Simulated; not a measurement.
# Si2Cl2Sm2, PBE: a self-consistent calculation at fixed positions

Program: an electronic-structure code (development build), plane waves with its own PAW datasets. The cell is a known structure type with other elements put in, then strained and with its atoms displaced. It was generated, and needn't be a real material.

## Input

Lengths are in Å, energies in eV and positions fractional. Keys for the starting density, mixing and convergence are left out.

```yaml
crystal:
  lattice:
    - [4.434227, 0.000959, 0.000133]
    - [0.000959, 4.434508, 0.000837]
    - [0.000213, 0.001339, 7.084543]
  atoms:
    - { symbol: Si, position: [0.243601, 0.266505, 0.179193] }
    - { symbol: Si, position: [0.75934, 0.750349, 0.824094] }
    - { symbol: Cl, position: [0.755238, 0.247602, 0.987096] }
    - { symbol: Cl, position: [0.251032, 0.744304, 0.996] }
    - { symbol: Sm, position: [0.251062, 0.25609, 0.677831] }
    - { symbol: Sm, position: [0.762002, 0.752669, 0.30778] }
kpoints:
  mp_grid: { grid: [4, 4, 3], shift: [0.5, 0.5, 0.0] }
magnetization:
  spin_polarized: false
scf:
  occupations: { method: fermi_dirac }
  lower_state_search: "off"
hamiltonian:
  pseudopotentials: { kind: paw }
  xc: pbe
basis:
  ecutwfc: 420
```

## Result

- Free energy: -19910.2077 eV per cell, -3318.3680 eV per atom (its zero depends on the PAW datasets)
- Energy extrapolated to zero smearing: -19909.3649 eV per cell
- Valence electrons: 54
- k-points at the start of the run: 24
- Spin: not polarised

Electrons near each atom are the smooth valence density's integral over a sphere (radii in Å: Si 1.40, Cl 1.28, Sm 1.40). The spheres may overlap, only waves up to 11 Å⁻¹ are summed, and the values aren't ionic charges.

| Atom | Electrons |
|---|---|
| Si 1 | 3.12 |
| Si 2 | 3.17 |
| Cl 3 | 6.33 |
| Cl 4 | 6.33 |
| Sm 5 | 13.64 |
| Sm 6 | 13.64 |

Long-wave Fourier components of the smooth valence density, as its integral over the cell times exp(-iG·r), in electrons:

| h k l | d, Å | Re | Im |
|---|---|---|---|
| 0 0 1 | 7.085 | 3.91 | 0.09 |
| 0 1 0 | 4.434 | -0.60 | 0.01 |
| 1 0 0 | 4.434 | 1.17 | -0.05 |
| 0 1 1 | 3.760 | 16.2 | 0.57 |
| 1 0 1 | 3.759 | 15.6 | 0.14 |
| 1 0 -1 | 3.759 | -15.8 | 1.67 |
| 0 1 -1 | 3.758 | -16.2 | 1.26 |
| 0 0 2 | 3.542 | -7.46 | -0.30 |
| 1 1 0 | 3.136 | -13.0 | 1.42 |
| 1 -1 0 | 3.135 | 13.0 | 0.19 |
| 1 1 1 | 2.868 | 12.5 | 0.26 |
| 1 1 -1 | 2.868 | 11.8 | -0.96 |
| 1 -1 -1 | 2.867 | -11.6 | 0.98 |
| 1 -1 1 | 2.866 | -12.7 | -0.25 |

This state isn't known to be the ground state.
